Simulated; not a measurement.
# O3LaV, a composed functional: a self-consistent calculation at fixed positions

Program: an electronic-structure code (development build), plane waves with its own PAW datasets. The cell matches entry 4124856 of the Crystallography Open Database, at 1.049 times its volume per atom.

## Input

Lengths are in Å, energies in eV and positions fractional. Keys for the starting density, mixing and convergence are left out.

```yaml
crystal:
  lattice:
    - [3.973037, 0.0, 0.0]
    - [0.0, 3.973037, 0.0]
    - [0.0, 0.0, 3.973037]
  atoms:
    - { symbol: O, position: [0.5, 0.5, 0.0] }
    - { symbol: O, position: [0.0, 0.5, 0.5] }
    - { symbol: O, position: [0.5, 0.0, 0.5] }
    - { symbol: La, position: [0.0, 0.0, 0.0] }
    - { symbol: V, position: [0.5, 0.5, 0.5], spin: 2.0 }
kpoints:
  mp_grid: { grid: [5, 5, 5], shift: [0, 0, 0] }
magnetization:
  spin_polarized: true
scf:
  occupations: { method: fermi_dirac }
hamiltonian:
  pseudopotentials: { kind: paw }
  xc:
    exchange: pbe
    correlation: pbe
    exx: { coeff: 0.44, omega: 0.308 }
basis:
  ecutwfc: 420
```

## Result

- Free energy: -10878.3258 eV per cell, -2175.6652 eV per atom (its zero depends on the PAW datasets)
- Energy extrapolated to zero smearing: -10878.3258 eV per cell
- Valence electrons: 42
- k-points at the start of the run: 10
- Spin: collinear
- Total spin moment of the cell: about 2.0 μB

Electrons near each atom are the smooth valence density's integral over a sphere (radii in Å: O 0.95, La 1.40, V 1.40). The spheres may overlap, only waves up to 11 Å⁻¹ are summed, and the values aren't ionic charges. The spin moments are the program's own, from other spheres that don't overlap.

| Atom | Electrons | Spin moment, μB |
|---|---|---|
| O 1 | 5.79 | 0.02 |
| O 2 | 5.79 | 0.02 |
| O 3 | 5.79 | 0.02 |
| La 4 | 7.93 | 0.01 |
| V 5 | 12.98 | 1.54 |

Long-wave Fourier components of the smooth valence density, as the integral over the cell of the density times exp(-iG·r), in electrons:

| h k l | d, Å | Re | Im |
|---|---|---|---|
| 0 0 1 | 3.973 | -9.18 | 0.00 |
| 0 1 0 | 3.973 | -9.18 | 0.00 |
| 1 0 0 | 3.973 | -9.18 | 0.00 |
| 0 1 1 | 2.809 | 7.01 | 0.00 |
| 0 1 -1 | 2.809 | 6.91 | 0.00 |
| 1 0 1 | 2.809 | 6.91 | 0.00 |
| 1 0 -1 | 2.809 | 7.01 | 0.00 |
| 1 1 0 | 2.809 | 6.91 | 0.00 |
| 1 -1 0 | 2.809 | 7.01 | 0.00 |
| 1 1 1 | 2.294 | 6.56 | 0.00 |
| 1 1 -1 | 2.294 | 6.56 | 0.00 |
| 1 -1 1 | 2.294 | 6.56 | 0.00 |
| 1 -1 -1 | 2.294 | 6.47 | 0.00 |
| 0 0 2 | 1.986 | 16.1 | 0.00 |

This state isn't known to be the ground state. A hybrid can settle in a wrong state on a partly filled d or f shell, so these values are doubtful.
